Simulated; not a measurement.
# Mg6Si3La2, PBE: a self-consistent calculation at fixed positions

Program: an electronic-structure code (development build), plane waves with its own PAW datasets. The cell is a known structure type with other elements put in, then strained and with its atoms displaced. It was generated, and needn't be a real material.

## Input

Lengths are in Å, energies in eV and positions fractional. Keys for the starting density, mixing and convergence are left out.

```yaml
crystal:
  lattice:
    - [7.980992, -0.036138, -0.061405]
    - [-4.021792, 6.792306, 0.117889]
    - [-0.033054, 0.054192, 4.033688]
  atoms:
    - { symbol: Mg, position: [0.21994, 0.986502, 0.026135] }
    - { symbol: Mg, position: [0.802672, 0.806243, 0.00727] }
    - { symbol: Mg, position: [0.013662, 0.18494, 0.02093] }
    - { symbol: Si, position: [0.335885, 0.989463, 0.487848] }
    - { symbol: Si, position: [0.583805, 0.596355, 0.538261] }
    - { symbol: Si, position: [0.989024, 0.383398, 0.529334] }
    - { symbol: La, position: [0.336607, 0.6661, 0.976904] }
    - { symbol: La, position: [0.674501, 0.313539, 0.052211] }
    - { symbol: Mg, position: [0.680101, 0.987701, 0.524052] }
    - { symbol: Mg, position: [0.275038, 0.302359, 0.495441] }
    - { symbol: Mg, position: [0.976264, 0.732675, 0.475023] }
kpoints:
  mp_grid: { grid: [3, 3, 5], shift: [0.5, 0.0, 0.5] }
magnetization:
  spin_polarized: false
scf:
  occupations: { method: fermi_dirac }
  lower_state_search: "off"
hamiltonian:
  pseudopotentials: { kind: paw }
  xc: pbe
basis:
  ecutwfc: 420
```

## Result

- Free energy: -25950.4064 eV per cell, -2359.1279 eV per atom (its zero depends on the PAW datasets)
- Energy extrapolated to zero smearing: -25950.3638 eV per cell
- Valence electrons: 94
- k-points at the start of the run: 23
- Spin: not polarised

Electrons near each atom are the smooth valence density's integral over a sphere (radii in Å: Mg 1.40, Si 1.40, La 1.40). The spheres may overlap, only waves up to 11 Å⁻¹ are summed, and the values aren't ionic charges.

| Atom | Electrons |
|---|---|
| Mg 1 | 9.68 |
| Mg 2 | 9.31 |
| Mg 3 | 9.28 |
| Si 4 | 3.67 |
| Si 5 | 3.46 |
| Si 6 | 3.39 |
| La 7 | 8.31 |
| La 8 | 8.26 |
| Mg 9 | 9.09 |
| Mg 10 | 9.25 |
| Mg 11 | 9.18 |

Long-wave Fourier components of the smooth valence density, as its integral over the cell times exp(-iG·r), in electrons:

| h k l | d, Å | Re | Im |
|---|---|---|---|
| 1 -1 0 | 6.902 | 9.55 | 0.72 |
| 1 0 0 | 6.849 | 7.71 | -1.16 |
| 0 1 0 | 6.772 | 11.4 | 1.50 |
| 0 0 1 | 4.032 | 5.62 | -3.39 |
| 2 -1 0 | 3.990 | 2.48 | -7.25 |
| 1 -2 0 | 3.945 | -6.85 | -0.80 |
| 1 1 0 | 3.915 | -4.22 | 3.37 |
| 1 -1 -1 | 3.523 | 6.88 | 0.21 |
| 0 1 1 | 3.505 | 3.66 | -0.89 |
| 1 0 -1 | 3.475 | 4.61 | 1.86 |
| 1 0 1 | 3.474 | 3.95 | -3.32 |
| 2 -2 0 | 3.451 | -12.3 | 2.96 |
| 1 -1 1 | 3.442 | -2.67 | -1.18 |
| 0 1 -1 | 3.425 | 7.12 | 0.84 |

This state isn't known to be the ground state.
